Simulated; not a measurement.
# Br4Be2, r2SCAN: a self-consistent calculation at fixed positions

Program: an electronic-structure code (development build), plane waves with its own PAW datasets. The cell is strained, with displaced atoms. It was generated, and needn't be a real material.

## Input

Lengths are in Å, energies in eV and positions fractional. Keys for the starting density, mixing and convergence are left out.

```yaml
crystal:
  lattice:
    - [0.035897, -0.011265, 5.70257]
    - [5.642684, 0.033027, 0.036065]
    - [2.834247, 5.364252, -2.843826]
  atoms:
    - { symbol: Br, position: [0.108976, 0.098167, 0.267362] }
    - { symbol: Br, position: [0.847921, 0.845026, 0.778566] }
    - { symbol: Br, position: [0.382311, 0.330884, 0.754206] }
    - { symbol: Br, position: [0.629956, 0.631151, 0.217848] }
    - { symbol: Be, position: [0.27011, 0.028518, 0.014753] }
    - { symbol: Be, position: [0.7875, 0.984644, 0.938395] }
kpoints:
  mp_grid: { grid: [4, 4, 4], shift: [0.0, 0.0, 0.5] }
magnetization:
  spin_polarized: false
scf:
  occupations: { method: fermi_dirac, width: 0.0524 }
  lower_state_search: "off"
hamiltonian:
  pseudopotentials: { kind: paw }
  xc: r2scan
basis:
  ecutwfc: 500
```

## Result

- Free energy: -11362.2538 eV per cell, -1893.7090 eV per atom (its zero depends on the PAW datasets)
- Energy extrapolated to zero smearing: -11362.2538 eV per cell
- Valence electrons: 32
- k-points at the start of the run: 32
- Spin: not polarised

Electrons near each atom are the smooth valence density's integral over a sphere (radii in Å: Br 1.40, Be 1.31). The spheres may overlap, only waves up to 11 Å⁻¹ are summed, and the values aren't ionic charges.

| Atom | Electrons |
|---|---|
| Br 1 | 6.04 |
| Br 2 | 6.32 |
| Br 3 | 6.11 |
| Br 4 | 6.07 |
| Be 5 | 1.49 |
| Be 6 | 2.42 |

Long-wave Fourier components of the smooth valence density, as its integral over the cell times exp(-iG·r), in electrons:

| h k l | d, Å | Re | Im |
|---|---|---|---|
| 0 0 1 | 5.342 | 3.87 | 0.26 |
| 1 0 -1 | 5.039 | 0.06 | 3.00 |
| 1 0 0 | 5.022 | -0.34 | 1.26 |
| 0 1 1 | 5.013 | 2.37 | 1.61 |
| 0 1 0 | 4.965 | 3.16 | 0.54 |
| 1 1 0 | 4.036 | -1.81 | -0.09 |
| 1 -1 -1 | 3.985 | 0.83 | 0.10 |
| 1 1 1 | 3.229 | -13.2 | -2.10 |
| 1 1 -1 | 3.212 | 12.2 | 2.82 |
| 1 -1 -2 | 3.211 | -11.7 | 0.19 |
| 1 -1 0 | 3.178 | 12.7 | -1.17 |
| 0 1 2 | 3.027 | 0.23 | 2.01 |
| 1 0 -2 | 3.026 | 0.19 | -2.20 |
| 1 0 1 | 3.015 | -0.73 | 0.28 |

This state isn't known to be the ground state.
